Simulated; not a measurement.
# CuF6Zn, PBE: a self-consistent calculation at fixed positions

Program: an electronic-structure code (development build), plane waves with its own PAW datasets. The cell is a known structure type with other elements put in, then strained and with its atoms displaced. It was generated, and needn't be a real material.

## Input

Lengths are in Å, energies in eV and positions fractional. Keys for the starting density, mixing and convergence are left out.

```yaml
crystal:
  lattice:
    - [2.446851, 4.258851, -0.06747]
    - [-2.394057, 4.22837, -0.046117]
    - [-0.036929, -2.888441, 4.578669]
  atoms:
    - { symbol: Cu, position: [0.510745, 0.470859, 0.488379] }
    - { symbol: F, position: [0.205371, 0.661518, 0.813726] }
    - { symbol: F, position: [0.939518, 0.214538, 0.802479] }
    - { symbol: F, position: [0.605737, 0.924984, 0.786111] }
    - { symbol: F, position: [0.689289, 0.377914, 0.184139] }
    - { symbol: F, position: [0.133387, 0.805768, 0.26147] }
    - { symbol: F, position: [0.408711, 0.074245, 0.229785] }
    - { symbol: Zn, position: [0.956196, 0.032262, 0.001864] }
kpoints:
  mp_grid: { grid: [5, 5, 4], shift: [0.0, 0.5, 0.0] }
magnetization:
  spin_polarized: false
scf:
  occupations: { method: fermi_dirac }
  lower_state_search: "off"
hamiltonian:
  pseudopotentials: { kind: paw }
  xc: pbe
basis:
  ecutwfc: 420
```

## Result

- Free energy: -14786.0981 eV per cell, -1848.2623 eV per atom (its zero depends on the PAW datasets)
- Energy extrapolated to zero smearing: -14786.0010 eV per cell
- Valence electrons: 73
- k-points at the start of the run: 51
- Spin: not polarised

Electrons near each atom are the smooth valence density's integral over a sphere (radii in Å: Cu 1.40, F 0.96, Zn 1.40). The spheres may overlap, only waves up to 11 Å⁻¹ are summed, and the values aren't ionic charges.

| Atom | Electrons |
|---|---|
| Cu 1 | 18.30 |
| F 2 | 6.67 |
| F 3 | 6.76 |
| F 4 | 6.70 |
| F 5 | 6.72 |
| F 6 | 6.68 |
| F 7 | 6.63 |
| Zn 8 | 14.62 |

Long-wave Fourier components of the smooth valence density, as its integral over the cell times exp(-iG·r), in electrons:

| h k l | d, Å | Re | Im |
|---|---|---|---|
| 0 0 1 | 4.540 | 2.24 | -1.70 |
| 1 1 -1 | 4.081 | -2.90 | 2.81 |
| 1 0 0 | 4.014 | -7.58 | 1.57 |
| 0 1 0 | 3.991 | 0.34 | -3.96 |
| 1 0 -1 | 3.625 | 26.2 | -3.37 |
| 0 1 -1 | 3.573 | 25.7 | -1.85 |
| 1 1 0 | 3.559 | 30.3 | 2.23 |
| 1 1 -2 | 2.690 | 20.7 | -0.37 |
| 0 1 1 | 2.633 | 17.5 | 0.51 |
| 1 0 1 | 2.625 | 17.9 | 7.68 |
| 2 1 -1 | 2.455 | 10.6 | -0.42 |
| 1 2 -1 | 2.429 | 4.90 | 3.32 |
| 1 -1 0 | 2.420 | 5.28 | -2.28 |
| 1 0 -2 | 2.311 | -8.58 | 2.22 |

This state isn't known to be the ground state.
